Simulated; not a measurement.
# TmPb3, PBE: a self-consistent calculation at fixed positions

Program: an electronic-structure code (development build), plane waves with its own PAW datasets. The cell is strained, with displaced atoms. It was generated, and needn't be a real material.

## Input

Lengths are in Å, energies in eV and positions fractional. Keys for the starting density, mixing and convergence are left out.

```yaml
crystal:
  lattice:
    - [4.679763, -0.118777, 0.002653]
    - [-0.118777, 4.829541, 0.034431]
    - [0.002653, 0.034431, 4.682441]
  atoms:
    - { symbol: Tm, position: [0.980614, 0.007082, 0.981622] }
    - { symbol: Pb, position: [0.017308, 0.501819, 0.541306] }
    - { symbol: Pb, position: [0.50706, 0.955064, 0.519413] }
    - { symbol: Pb, position: [0.48558, 0.50842, 0.9815] }
kpoints:
  mp_grid: { grid: [4, 4, 4], shift: [0.5, 0.5, 0.0] }
magnetization:
  spin_polarized: false
scf:
  occupations: { method: fermi_dirac }
  lower_state_search: "off"
hamiltonian:
  pseudopotentials: { kind: paw }
  xc: pbe
basis:
  ecutwfc: 420
```

## Result

- Free energy: -48631.3863 eV per cell, -12157.8466 eV per atom (its zero depends on the PAW datasets)
- Energy extrapolated to zero smearing: -48631.2124 eV per cell
- Valence electrons: 65
- k-points at the start of the run: 32
- Spin: not polarised

Electrons near each atom are the smooth valence density's integral over a sphere (radii in Å: Tm 1.40, Pb 1.40). The spheres may overlap, only waves up to 11 Å⁻¹ are summed, and the values aren't ionic charges.

| Atom | Electrons |
|---|---|
| Tm 1 | 20.92 |
| Pb 2 | 12.15 |
| Pb 3 | 12.13 |
| Pb 4 | 12.12 |

Long-wave Fourier components of the smooth valence density, as its integral over the cell times exp(-iG·r), in electrons:

| h k l | d, Å | Re | Im |
|---|---|---|---|
| 0 1 0 | 4.825 | 8.23 | 2.79 |
| 0 0 1 | 4.682 | 8.87 | 7.42 |
| 1 0 0 | 4.675 | 8.49 | 0.71 |
| 1 -1 0 | 3.445 | 8.58 | 7.60 |
| 0 1 1 | 3.385 | 8.15 | -2.89 |
| 0 1 -1 | 3.336 | 8.66 | -2.52 |
| 1 0 1 | 3.311 | 8.48 | 3.86 |
| 1 0 -1 | 3.306 | 8.41 | -0.31 |
| 1 1 0 | 3.277 | 8.53 | 0.65 |
| 1 -1 -1 | 2.787 | 35.5 | 0.66 |
| 1 -1 1 | 2.763 | 33.5 | 0.62 |
| 1 1 1 | 2.699 | 33.8 | 2.17 |
| 1 1 -1 | 2.671 | 33.8 | 2.13 |
| 0 2 0 | 2.412 | 29.9 | 1.15 |

This state isn't known to be the ground state.
